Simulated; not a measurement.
# Pb2Ir2Bi2CO5, PBE: a self-consistent calculation at fixed positions

Program: an electronic-structure code (development build), plane waves with its own PAW datasets. The cell is a stack of two films. It was generated, and needn't be a real material.

## Input

Lengths are in Å, energies in eV and positions fractional. Keys for the starting density, mixing and convergence are left out.

```yaml
crystal:
  lattice:
    - [3.955846, 0.045271, -0.023271]
    - [1.899239, -6.90696, -0.043503]
    - [-0.04489, 0.035369, 7.946726]
  atoms:
    - { symbol: Pb, position: [0.451921, 0.435003, 0.244682] }
    - { symbol: Pb, position: [0.728413, 0.877998, 0.296141] }
    - { symbol: Ir, position: [0.103602, 0.153223, 0.271949] }
    - { symbol: Ir, position: [0.284604, 0.798116, 0.07223] }
    - { symbol: Bi, position: [0.47223, 0.050575, 0.914916] }
    - { symbol: Bi, position: [0.216231, 0.631505, 0.744532] }
    - { symbol: C, position: [0.889559, 0.276282, 0.579487] }
    - { symbol: O, position: [0.617274, 0.800773, 0.712264] }
    - { symbol: O, position: [0.169618, 0.719025, 0.460514] }
    - { symbol: O, position: [0.84796, 0.3891, 0.718111] }
    - { symbol: O, position: [0.797918, 0.442276, 0.922922] }
    - { symbol: O, position: [0.01863, 0.079895, 0.633478] }
kpoints:
  mp_grid: { grid: [5, 3, 3], shift: [0.0, 0.5, 0.0] }
magnetization:
  spin_polarized: false
scf:
  occupations: { method: fermi_dirac }
  lower_state_search: "off"
hamiltonian:
  pseudopotentials: { kind: paw }
  xc: pbe
basis:
  ecutwfc: 420
```

## Result

- Free energy: -75550.4405 eV per cell, -6295.8700 eV per atom (its zero depends on the PAW datasets)
- Energy extrapolated to zero smearing: -75550.3493 eV per cell
- Valence electrons: 126
- k-points at the start of the run: 23
- Spin: not polarised

Electrons near each atom are the smooth valence density's integral over a sphere (radii in Å: Pb 1.40, Ir 1.40, Bi 1.40, C 1.06, O 0.95). The spheres may overlap, only waves up to 11 Å⁻¹ are summed, and the values aren't ionic charges.

| Atom | Electrons |
|---|---|
| Pb 1 | 11.95 |
| Pb 2 | 12.12 |
| Ir 3 | 15.81 |
| Ir 4 | 16.04 |
| Bi 5 | 12.75 |
| Bi 6 | 12.62 |
| C 7 | 4.34 |
| O 8 | 5.55 |
| O 9 | 5.48 |
| O 10 | 5.82 |
| O 11 | 5.38 |
| O 12 | 5.63 |

Long-wave Fourier components of the smooth valence density, as its integral over the cell times exp(-iG·r), in electrons:

| h k l | d, Å | Re | Im |
|---|---|---|---|
| 0 0 1 | 7.946 | 9.75 | -8.20 |
| 0 1 0 | 6.928 | 9.94 | 10.3 |
| 0 1 -1 | 5.246 | 9.47 | 15.7 |
| 0 1 1 | 5.198 | -1.41 | -5.82 |
| 0 0 2 | 3.973 | -27.4 | 1.09 |
| 1 0 0 | 3.826 | -0.50 | -15.1 |
| 1 1 0 | 3.780 | 11.1 | -11.5 |
| 0 2 0 | 3.464 | -4.23 | 1.93 |
| 0 1 -2 | 3.460 | 0.38 | 3.39 |
| 1 0 -1 | 3.459 | -9.51 | -9.32 |
| 1 0 1 | 3.436 | -23.5 | -4.44 |
| 0 1 2 | 3.433 | 12.8 | 10.3 |
| 1 1 -1 | 3.432 | -4.82 | -1.71 |
| 1 1 1 | 3.396 | -0.99 | -10.1 |

This state isn't known to be the ground state.
